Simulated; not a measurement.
# Cl6Rb2Zr, r2SCAN: a self-consistent calculation at fixed positions

Program: an electronic-structure code (development build), plane waves with its own PAW datasets. The cell is a known structure type with other elements put in, at an estimated volume. It was generated, and needn't be a real material.

## Input

Lengths are in Å, energies in eV and positions fractional. Keys for the starting density, mixing and convergence are left out.

```yaml
crystal:
  lattice:
    - [0.0, 5.272232, 5.272232]
    - [5.272232, 0.0, 5.272232]
    - [5.272232, 5.272232, 0.0]
  atoms:
    - { symbol: Cl, position: [0.75, 0.25, 0.25] }
    - { symbol: Cl, position: [0.25, 0.75, 0.25] }
    - { symbol: Cl, position: [0.25, 0.75, 0.75] }
    - { symbol: Cl, position: [0.75, 0.25, 0.75] }
    - { symbol: Cl, position: [0.25, 0.25, 0.75] }
    - { symbol: Cl, position: [0.75, 0.75, 0.25] }
    - { symbol: Rb, position: [0.25, 0.25, 0.25] }
    - { symbol: Rb, position: [0.75, 0.75, 0.75] }
    - { symbol: Zr, position: [0.0, 0.0, 0.0] }
kpoints:
  mp_grid: { grid: [3, 3, 3], shift: [0.0, 0.0, 0.0] }
magnetization:
  spin_polarized: false
scf:
  occupations: { method: fermi_dirac }
  lower_state_search: "off"
hamiltonian:
  pseudopotentials: { kind: paw }
  xc: r2scan
basis:
  ecutwfc: 500
```

## Result

- Free energy: -17271.7854 eV per cell, -1919.0873 eV per atom (its zero depends on the PAW datasets)
- Energy extrapolated to zero smearing: -17271.7854 eV per cell
- Valence electrons: 72
- k-points at the start of the run: 4
- Spin: not polarised

Electrons near each atom are the smooth valence density's integral over a sphere (radii in Å: Cl 1.28, Rb 1.40, Zr 1.40). The spheres may overlap, only waves up to 11 Å⁻¹ are summed, and the values aren't ionic charges.

| Atom | Electrons |
|---|---|
| Cl 1 | 6.19 |
| Cl 2 | 6.19 |
| Cl 3 | 6.19 |
| Cl 4 | 6.19 |
| Cl 5 | 6.19 |
| Cl 6 | 6.19 |
| Rb 7 | 7.43 |
| Rb 8 | 7.43 |
| Zr 9 | 9.55 |

Long-wave Fourier components of the smooth valence density, as its integral over the cell times exp(-iG·r), in electrons:

| h k l | d, Å | Re | Im |
|---|---|---|---|
| 0 0 1 | 6.088 | 9.47 | 0.00 |
| 0 1 0 | 6.088 | 9.47 | 0.00 |
| 1 0 0 | 6.088 | 9.47 | 0.00 |
| 1 1 1 | 6.088 | 9.47 | 0.00 |
| 0 1 1 | 5.272 | 6.98 | 0.00 |
| 1 0 1 | 5.272 | 6.98 | 0.00 |
| 1 1 0 | 5.272 | 6.98 | 0.00 |
| 0 1 -1 | 3.728 | 8.39 | 0.00 |
| 1 0 -1 | 3.728 | 8.39 | 0.00 |
| 1 1 2 | 3.728 | 8.39 | 0.00 |
| 1 2 1 | 3.728 | 8.39 | 0.00 |
| 1 -1 0 | 3.728 | 8.39 | 0.00 |
| 2 1 1 | 3.728 | 8.39 | 0.00 |
| 0 1 2 | 3.179 | 6.03 | 0.00 |

This state isn't known to be the ground state.
